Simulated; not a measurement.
# Bi2, PBE: a self-consistent calculation at fixed positions

Program: an electronic-structure code (development build), plane waves with its own PAW datasets. The cell is a known structure type with other elements put in, at an estimated volume. It was generated, and needn't be a real material.

## Input

Lengths are in Å, energies in eV and positions fractional. Keys for the starting density, mixing and convergence are left out.

```yaml
crystal:
  lattice:
    - [1.922091, 3.329158, 0.0]
    - [-1.922091, 3.329158, 0.0]
    - [0.0, 0.0, 6.039774]
  atoms:
    - { symbol: Bi, position: [0.33333, 0.33334, 0.25] }
    - { symbol: Bi, position: [0.66666, 0.66667, 0.75] }
kpoints:
  mp_grid: { grid: [5, 5, 3], shift: [0.0, 0.0, 0.5] }
magnetization:
  spin_polarized: false
scf:
  occupations: { method: gaussian, width: 0.0404 }
  lower_state_search: "off"
hamiltonian:
  pseudopotentials: { kind: paw }
  xc: pbe
basis:
  ecutwfc: 420
```

## Result

- Free energy: -24792.4439 eV per cell, -12396.2220 eV per atom (its zero depends on the PAW datasets)
- Energy extrapolated to zero smearing: -24792.4411 eV per cell
- Valence electrons: 30
- k-points at the start of the run: 10
- Spin: not polarised

Electrons near each atom are the smooth valence density's integral over a sphere (radii in Å: Bi 1.40). The spheres may overlap, only waves up to 11 Å⁻¹ are summed, and the values aren't ionic charges.

| Atom | Electrons |
|---|---|
| Bi 1 | 12.62 |
| Bi 2 | 12.62 |

Long-wave Fourier components of the smooth valence density, as its integral over the cell times exp(-iG·r), in electrons:

| h k l | d, Å | Re | Im |
|---|---|---|---|
| 0 1 0 | 3.329 | -8.69 | 0.00 |
| 1 0 0 | 3.329 | -8.69 | 0.00 |
| 1 1 0 | 3.329 | -8.69 | 0.00 |
| 0 0 2 | 3.020 | -15.7 | 0.00 |
| 0 1 1 | 2.916 | -13.1 | 0.00 |
| 0 1 -1 | 2.916 | 13.1 | 0.00 |
| 1 0 1 | 2.916 | -13.1 | 0.00 |
| 1 0 -1 | 2.916 | 13.1 | 0.00 |
| 1 1 1 | 2.916 | 13.1 | 0.00 |
| 1 1 -1 | 2.916 | -13.1 | 0.00 |
| 0 1 2 | 2.237 | 5.34 | 0.00 |
| 0 1 -2 | 2.237 | 5.34 | 0.00 |
| 1 0 2 | 2.237 | 5.34 | 0.00 |
| 1 0 -2 | 2.237 | 5.34 | 0.00 |

This state isn't known to be the ground state.
